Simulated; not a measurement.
# AlS2Li, r2SCANh: a self-consistent calculation at fixed positions

Program: an electronic-structure code (development build), plane waves with its own PAW datasets. The cell is a known structure type with other elements put in, at an estimated volume. It was generated, and needn't be a real material.

## Input

Lengths are in Å, energies in eV and positions fractional. Keys for the starting density, mixing and convergence are left out.

```yaml
crystal:
  lattice:
    - [3.460766, 0.0, 0.0]
    - [-1.730383, 2.997114, 0.0]
    - [0.0, 0.0, 5.787307]
  atoms:
    - { symbol: Al, position: [0.0, 0.0, 0.0] }
    - { symbol: S, position: [0.3333, 0.6667, 0.25] }
    - { symbol: S, position: [0.6667, 0.3333, 0.75] }
    - { symbol: Li, position: [0.0, 0.0, 0.5] }
kpoints:
  mp_grid: { grid: [4, 4, 2], shift: [0, 0, 0] }
magnetization:
  spin_polarized: false
scf:
  occupations: { method: fermi_dirac, width: 0.0119 }
hamiltonian:
  pseudopotentials: { kind: paw }
  xc: r2scanh
basis:
  ecutwfc: 500
```

## Result

The hybrid ran on the mesh above. Its free energy and density were then corrected to a 6×6×3 mesh, by adding the change that an r2SCAN run showed between the two meshes.

- Free energy: -2562.3439 eV per cell, -640.5860 eV per atom (its zero depends on the PAW datasets)
- Valence electrons: 18
- k-points at the start of the run: 14
- Spin: not polarised

Electrons near each atom are the smooth valence density's integral over a sphere (radii in Å: Al 1.40, S 1.32, Li 1.40). The spheres may overlap, only waves up to 11 Å⁻¹ are summed, and the values aren't ionic charges.

| Atom | Electrons |
|---|---|
| Al 1 | 2.15 |
| S 2 | 5.51 |
| S 3 | 5.51 |
| Li 4 | 3.06 |

Long-wave Fourier components of the smooth valence density, as the integral over the cell of the density times exp(-iG·r), in electrons:

| h k l | d, Å | Re | Im |
|---|---|---|---|
| 0 0 1 | 5.787 | -0.66 | 0.00 |
| 0 1 0 | 2.997 | -0.40 | 0.00 |
| 1 0 0 | 2.997 | -0.40 | 0.00 |
| 1 -1 0 | 2.997 | -0.40 | 0.00 |
| 0 0 2 | 2.894 | -2.90 | 0.00 |
| 0 1 1 | 2.661 | 2.11 | 0.00 |
| 0 1 -1 | 2.661 | -5.24 | 0.00 |
| 1 0 1 | 2.661 | -5.24 | 0.00 |
| 1 0 -1 | 2.661 | 2.11 | 0.00 |
| 1 -1 1 | 2.661 | 2.11 | 0.00 |
| 1 -1 -1 | 2.661 | -5.23 | 0.00 |
| 0 1 2 | 2.082 | 2.38 | 0.00 |
| 0 1 -2 | 2.082 | 2.27 | 0.00 |
| 1 0 2 | 2.082 | 2.27 | 0.00 |

This state isn't known to be the ground state.
